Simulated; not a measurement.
# Te2Cu3O6Br2, a composed functional: a self-consistent calculation at fixed positions

Program: an electronic-structure code (development build), plane waves with its own PAW datasets. The cell is strained, with displaced atoms. It was generated, and needn't be a real material.

## Input

Lengths are in Å, energies in eV and positions fractional. Keys for the starting density, mixing and convergence are left out.

```yaml
crystal:
  lattice:
    - [-8.118991, 0.00046, 0.000515]
    - [-1.378903, -3.110431, 4.403636]
    - [-1.379255, 3.110475, 4.403556]
  atoms:
    - { symbol: Te, position: [0.756208, 0.681374, 0.641345] }
    - { symbol: Te, position: [0.247242, 0.357967, 0.320937] }
    - { symbol: Cu, position: [0.627313, 0.128784, 0.068913] }
    - { symbol: Cu, position: [0.351464, 0.909229, 0.924668] }
    - { symbol: O, position: [0.670118, 0.375517, 0.768239] }
    - { symbol: O, position: [0.378765, 0.197848, 0.662318] }
    - { symbol: O, position: [0.380409, 0.602638, 0.213921] }
    - { symbol: O, position: [0.620536, 0.78749, 0.366413] }
    - { symbol: Cu, position: [0.495415, 0.488118, 0.525242] }
    - { symbol: O, position: [0.370276, 0.133177, 0.164014] }
    - { symbol: O, position: [0.615305, 0.896175, 0.871946] }
    - { symbol: Br, position: [0.872088, 0.209348, 0.196709] }
    - { symbol: Br, position: [0.151104, 0.780979, 0.76572] }
kpoints:
  mp_grid: { grid: [3, 4, 4], shift: [0.5, 0.0, 0.0] }
magnetization:
  spin_polarized: false
scf:
  occupations: { method: fermi_dirac, width: 0.0156 }
  lower_state_search: "off"
hamiltonian:
  pseudopotentials: { kind: paw }
  xc: { exchange: { b88: 0.33, slater: 0.67 }, correlation: lda }
basis:
  ecutwfc: 420
```

## Result

- Free energy: -42429.9827 eV per cell, -3263.8448 eV per atom (its zero depends on the PAW datasets)
- Energy extrapolated to zero smearing: -42429.9797 eV per cell
- Valence electrons: 139
- k-points at the start of the run: 26
- Spin: not polarised

Electrons near each atom are the smooth valence density's integral over a sphere (radii in Å: Te 1.40, Cu 1.40, O 0.95, Br 1.40). The spheres may overlap, only waves up to 11 Å⁻¹ are summed, and the values aren't ionic charges.

| Atom | Electrons |
|---|---|
| Te 1 | 14.57 |
| Te 2 | 14.98 |
| Cu 3 | 19.33 |
| Cu 4 | 19.40 |
| O 5 | 5.85 |
| O 6 | 5.69 |
| O 7 | 5.85 |
| O 8 | 5.68 |
| Cu 9 | 18.98 |
| O 10 | 5.81 |
| O 11 | 5.60 |
| Br 12 | 6.05 |
| Br 13 | 6.07 |

Long-wave Fourier components of the smooth valence density, as its integral over the cell times exp(-iG·r), in electrons:

| h k l | d, Å | Re | Im |
|---|---|---|---|
| 1 0 0 | 7.748 | -56.3 | -1.89 |
| 0 1 0 | 5.081 | 1.07 | -3.86 |
| 0 0 1 | 5.081 | 4.51 | 1.91 |
| 1 0 1 | 4.631 | -13.1 | -3.94 |
| 1 1 0 | 4.631 | -5.51 | 3.30 |
| 1 1 1 | 4.441 | 14.6 | 0.79 |
| 0 1 1 | 4.404 | 22.1 | -3.26 |
| 1 -1 0 | 3.948 | 2.10 | -4.05 |
| 1 0 -1 | 3.948 | 6.44 | -1.14 |
| 2 0 0 | 3.874 | -14.3 | 1.77 |
| 2 1 1 | 3.468 | -6.75 | -0.74 |
| 1 -1 -1 | 3.415 | -80.1 | -1.02 |
| 2 0 1 | 3.374 | -8.09 | -2.16 |
| 2 1 0 | 3.374 | -10.3 | -2.87 |

This state isn't known to be the ground state.
